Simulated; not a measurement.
# Ca2Mn2Ag4, r2SCAN with spin-orbit coupling: a self-consistent calculation at fixed positions

Program: an electronic-structure code (development build), plane waves with its own PAW datasets. The cell is a known structure type with other elements put in, at an estimated volume. It was generated, and needn't be a real material.

## Input

Lengths are in Å, energies in eV and positions fractional. Keys for the starting density, mixing and convergence are left out.

```yaml
crystal:
  lattice:
    - [4.160741, 0.0, 0.0]
    - [0.0, 4.160741, 0.0]
    - [0.0, 0.0, 10.244669]
  atoms:
    - { symbol: Ca, position: [0.0, 0.5, 0.724] }
    - { symbol: Ca, position: [0.5, 0.0, 0.276] }
    - { symbol: Mn, position: [0.0, 0.0, 0.0] }
    - { symbol: Mn, position: [0.5, 0.5, 0.0] }
    - { symbol: Ag, position: [0.0, 0.0, 0.5] }
    - { symbol: Ag, position: [0.5, 0.5, 0.5] }
    - { symbol: Ag, position: [0.0, 0.5, 0.1615] }
    - { symbol: Ag, position: [0.5, 0.0, 0.8385] }
kpoints:
  mp_grid: { grid: [4, 4, 2], shift: [0.0, 0.0, 0.0] }
magnetization:
  noncollinear: true
  spin_orbit: true
scf:
  occupations: { method: fermi_dirac }
hamiltonian:
  pseudopotentials: { kind: paw_fr }
  xc: r2scan
basis:
  ecutwfc: 500
```

## Result

- Free energy: -41827.5776 eV per cell, -5228.4472 eV per atom (its zero depends on the PAW datasets)
- Energy extrapolated to zero smearing: -41827.4005 eV per cell
- Valence electrons: 126
- k-points at the start of the run: 12
- Spin: spinor wavefunctions, with every site's spin moment under 0.01 μB

Electrons near each atom are the smooth valence density's integral over a sphere (radii in Å: Ca 1.40, Mn 1.40, Ag 1.40). The spheres may overlap, only waves up to 11 Å⁻¹ are summed, and the values aren't ionic charges.

| Atom | Electrons |
|---|---|
| Ca 1 | 8.39 |
| Ca 2 | 8.39 |
| Mn 3 | 14.17 |
| Mn 4 | 14.17 |
| Ag 5 | 18.03 |
| Ag 6 | 18.03 |
| Ag 7 | 18.19 |
| Ag 8 | 18.19 |

Long-wave Fourier components of the smooth valence density, as its integral over the cell times exp(-iG·r), in electrons:

| h k l | d, Å | Re | Im |
|---|---|---|---|
| 0 0 1 | 10.245 | 8.69 | 0.00 |
| 0 0 2 | 5.122 | 29.6 | 0.00 |
| 0 1 1 | 3.855 | 0.00 | 11.8 |
| 0 1 -1 | 3.855 | 0.00 | -11.8 |
| 1 0 1 | 3.855 | 0.00 | -11.8 |
| 1 0 -1 | 3.855 | 0.00 | 11.8 |
| 0 0 3 | 3.415 | -27.0 | 0.00 |
| 0 1 2 | 3.230 | 0.00 | 27.5 |
| 0 1 -2 | 3.230 | 0.00 | -27.5 |
| 1 0 2 | 3.230 | 0.00 | -27.5 |
| 1 0 -2 | 3.230 | 0.00 | 27.5 |
| 1 1 0 | 2.942 | 9.46 | 0.00 |
| 1 -1 0 | 2.942 | 9.46 | 0.00 |
| 1 1 1 | 2.828 | -15.1 | 0.00 |

A later search on this cell and these settings reached a lower state, so the state above isn't the ground state.
